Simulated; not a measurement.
# Eu4Zn2P4, a composed functional: a self-consistent calculation at fixed positions

Program: an electronic-structure code (development build), plane waves with its own PAW datasets. The cell is strained, with displaced atoms. It was generated, and needn't be a real material.

## Input

Lengths are in Å, energies in eV and positions fractional. Keys for the starting density, mixing and convergence are left out.

```yaml
crystal:
  lattice:
    - [4.103596, 0.028596, 0.011898]
    - [1.997296, -7.787682, -0.010971]
    - [-0.020793, -0.015514, -7.080224]
  atoms:
    - { symbol: Eu, position: [0.68683, 0.603711, 0.527263] }
    - { symbol: Eu, position: [0.284978, 0.409242, 0.022795] }
    - { symbol: Eu, position: [0.531941, 0.938071, 0.239783] }
    - { symbol: Eu, position: [0.471997, 0.072319, 0.702408] }
    - { symbol: Zn, position: [0.831089, 0.199344, 0.354226] }
    - { symbol: Zn, position: [0.132276, 0.823832, 0.877663] }
    - { symbol: P, position: [0.954014, 0.096006, 0.998646] }
    - { symbol: P, position: [0.048871, 0.867393, 0.482546] }
    - { symbol: P, position: [0.688877, 0.640198, 0.942681] }
    - { symbol: P, position: [0.317098, 0.354356, 0.434456] }
kpoints:
  mp_grid: { grid: [5, 3, 3], shift: [0.5, 0.5, 0.0] }
magnetization:
  spin_polarized: false
scf:
  occupations: { method: fermi_dirac }
  lower_state_search: "off"
hamiltonian:
  pseudopotentials: { kind: paw }
  xc: { exchange: { pbe: 0.43, rpbe: 0.57 }, correlation: pbe }
basis:
  ecutwfc: 420
```

## Result

- Free energy: -44747.5637 eV per cell, -4474.7564 eV per atom (its zero depends on the PAW datasets)
- Energy extrapolated to zero smearing: -44745.9489 eV per cell
- Valence electrons: 112
- k-points at the start of the run: 23
- Spin: not polarised

Electrons near each atom are the smooth valence density's integral over a sphere (radii in Å: Eu 1.40, Zn 1.40, P 1.39). The spheres may overlap, only waves up to 11 Å⁻¹ are summed, and the values aren't ionic charges.

| Atom | Electrons |
|---|---|
| Eu 1 | 14.79 |
| Eu 2 | 14.77 |
| Eu 3 | 14.90 |
| Eu 4 | 14.83 |
| Zn 5 | 11.41 |
| Zn 6 | 11.38 |
| P 7 | 4.61 |
| P 8 | 4.60 |
| P 9 | 4.56 |
| P 10 | 4.62 |

Long-wave Fourier components of the smooth valence density, as its integral over the cell times exp(-iG·r), in electrons:

| h k l | d, Å | Re | Im |
|---|---|---|---|
| 0 1 0 | 7.801 | 12.6 | 0.17 |
| 0 0 1 | 7.080 | -2.09 | -1.96 |
| 0 1 1 | 5.254 | -9.52 | -0.70 |
| 0 1 -1 | 5.232 | 6.12 | 0.57 |
| 1 0 0 | 3.982 | -16.2 | 0.97 |
| 1 1 0 | 3.955 | -8.98 | 2.08 |
| 0 2 0 | 3.901 | 9.82 | 0.42 |
| 0 0 2 | 3.540 | 7.46 | 7.62 |
| 1 0 -1 | 3.481 | -3.78 | -24.4 |
| 1 0 1 | 3.461 | 15.9 | -23.1 |
| 1 1 -1 | 3.459 | 5.32 | 16.7 |
| 1 1 1 | 3.446 | -0.42 | 15.8 |
| 0 2 1 | 3.423 | 13.6 | 23.0 |
| 0 2 -1 | 3.410 | -9.62 | 21.8 |

This state isn't known to be the ground state.
